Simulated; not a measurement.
# Pd5Mg2V, PBE with spin-orbit coupling: a self-consistent calculation at fixed positions

Program: an electronic-structure code (development build), plane waves with its own PAW datasets. The cell is a known structure type with other elements put in, at an estimated volume. It was generated, and needn't be a real material.

## Input

Lengths are in Å, energies in eV and positions fractional. Keys for the starting density, mixing and convergence are left out.

```yaml
crystal:
  lattice:
    - [0.0, 3.534917, 0.0]
    - [3.534917, 0.0, 0.0]
    - [1.767459, 1.767459, -8.531521]
  atoms:
    - { symbol: Pd, position: [0.0, 0.0, 0.0], spin: 1, spin_axis: [0.19881, 0.19881, -0.95966] }
    - { symbol: Mg, position: [0.18277, 0.18277, 0.63446] }
    - { symbol: Mg, position: [0.81723, 0.81723, 0.36554] }
    - { symbol: Pd, position: [0.58894, 0.08894, 0.82212], spin: 1, spin_axis: [0.19881, 0.19881, -0.95966] }
    - { symbol: Pd, position: [0.08894, 0.58894, 0.82212], spin: 1, spin_axis: [0.19881, 0.19881, -0.95966] }
    - { symbol: Pd, position: [0.41106, 0.91106, 0.17788], spin: 1, spin_axis: [0.19881, 0.19881, -0.95966] }
    - { symbol: Pd, position: [0.91106, 0.41106, 0.17788], spin: 1, spin_axis: [0.19881, 0.19881, -0.95966] }
    - { symbol: V, position: [0.5, 0.5, 0.0], spin: 2, spin_axis: [0.19881, 0.19881, -0.95966] }
kpoints:
  mp_grid: { grid: [5, 5, 2], shift: [0.5, 0.5, 0.5] }
magnetization:
  noncollinear: true
  spin_orbit: true
scf:
  occupations: { method: fermi_dirac }
hamiltonian:
  pseudopotentials: { kind: paw_fr }
  xc: pbe
basis:
  ecutwfc: 420
```

## Result

- Free energy: -41624.6752 eV per cell, -5203.0844 eV per atom (its zero depends on the PAW datasets)
- Energy extrapolated to zero smearing: -41624.6255 eV per cell
- Valence electrons: 123
- k-points at the start of the run: 15
- Spin: spinor wavefunctions, with every site's spin moment under 0.01 μB

Electrons near each atom are the smooth valence density's integral over a sphere (radii in Å: Pd 1.40, Mg 1.40, V 1.40). The spheres may overlap, only waves up to 11 Å⁻¹ are summed, and the values aren't ionic charges.

| Atom | Electrons |
|---|---|
| Pd 1 | 19.15 |
| Mg 2 | 9.56 |
| Mg 3 | 9.56 |
| Pd 4 | 18.47 |
| Pd 5 | 18.47 |
| Pd 6 | 18.47 |
| Pd 7 | 18.47 |
| V 8 | 14.03 |

Long-wave Fourier components of the smooth valence density, as its integral over the cell times exp(-iG·r), in electrons:

| h k l | d, Å | Re | Im |
|---|---|---|---|
| 0 0 1 | 8.531 | 46.3 | 0.00 |
| 0 0 2 | 4.266 | -13.0 | 0.00 |
| 0 1 1 | 3.461 | 9.86 | 0.00 |
| 1 0 1 | 3.461 | 9.86 | 0.00 |
| 0 1 0 | 3.461 | 9.86 | 0.00 |
| 1 0 0 | 3.461 | 9.86 | 0.00 |
| 0 1 2 | 3.002 | -10.3 | 0.00 |
| 1 0 2 | 3.002 | -10.3 | 0.00 |
| 0 1 -1 | 3.002 | -10.3 | 0.00 |
| 1 0 -1 | 3.002 | -10.3 | 0.00 |
| 0 0 3 | 2.844 | -12.7 | 0.00 |
| 1 -1 0 | 2.500 | -9.24 | 0.00 |
| 1 1 1 | 2.500 | -9.24 | 0.00 |
| 0 1 3 | 2.455 | 13.4 | 0.00 |

This state isn't known to be the ground state.
